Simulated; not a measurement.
# Br4, a composed functional: a self-consistent calculation at fixed positions

Program: an electronic-structure code (development build), plane waves with its own PAW datasets. The cell matches entry 9013118 of the Crystallography Open Database, at 0.967 times its volume per atom.

## Input

Lengths are in Å, energies in eV and positions fractional. Keys for the starting density, mixing and convergence are left out.

```yaml
crystal:
  lattice:
    - [3.29174531, 2.25200735, 0.0]
    - [3.29174531, -2.25200735, 0.0]
    - [0.0, 0.0, -8.61104392]
  atoms:
    - { symbol: Br, position: [0.1361, 0.8639, 0.8895] }
    - { symbol: Br, position: [0.3639, 0.6361, 0.3895] }
    - { symbol: Br, position: [0.8639, 0.1361, 0.1105] }
    - { symbol: Br, position: [0.6361, 0.3639, 0.6105] }
kpoints:
  mp_grid: { grid: [5, 5, 2], shift: [0.0, 0.0, 0.5] }
magnetization:
  spin_polarized: false
scf:
  occupations: { method: fermi_dirac }
  lower_state_search: "off"
hamiltonian:
  pseudopotentials: { kind: paw }
  xc: { exchange: r2scan, correlation: pbesol }
basis:
  ecutwfc: 500
```

## Result

- Free energy: -11196.0340 eV per cell, -2799.0085 eV per atom (its zero depends on the PAW datasets)
- Energy extrapolated to zero smearing: -11196.0340 eV per cell
- Valence electrons: 28
- k-points at the start of the run: 9
- Spin: not polarised

Electrons near each atom are the smooth valence density's integral over a sphere (radii in Å: Br 1.40). The spheres may overlap, only waves up to 11 Å⁻¹ are summed, and the values aren't ionic charges.

| Atom | Electrons |
|---|---|
| Br 1 | 6.06 |
| Br 2 | 6.06 |
| Br 3 | 6.06 |
| Br 4 | 6.06 |

Long-wave Fourier components of the smooth valence density, as its integral over the cell times exp(-iG·r), in electrons:

| h k l | d, Å | Re | Im |
|---|---|---|---|
| 0 0 2 | 4.306 | 3.30 | 0.00 |
| 0 1 1 | 3.413 | 6.81 | 0.00 |
| 0 1 -1 | 3.413 | 6.81 | 0.00 |
| 1 0 1 | 3.413 | 6.81 | 0.00 |
| 1 0 -1 | 3.413 | 6.81 | 0.00 |
| 1 1 0 | 3.292 | 12.6 | 0.00 |
| 0 1 2 | 2.814 | -7.38 | 0.00 |
| 0 1 -2 | 2.814 | 7.38 | 0.00 |
| 1 0 2 | 2.814 | 7.38 | 0.00 |
| 1 0 -2 | 2.814 | -7.38 | 0.00 |
| 1 1 2 | 2.615 | 1.59 | 0.00 |
| 1 1 -2 | 2.615 | 1.59 | 0.00 |
| 0 1 3 | 2.272 | -2.21 | 0.00 |
| 0 1 -3 | 2.272 | -2.21 | 0.00 |

This state isn't known to be the ground state.
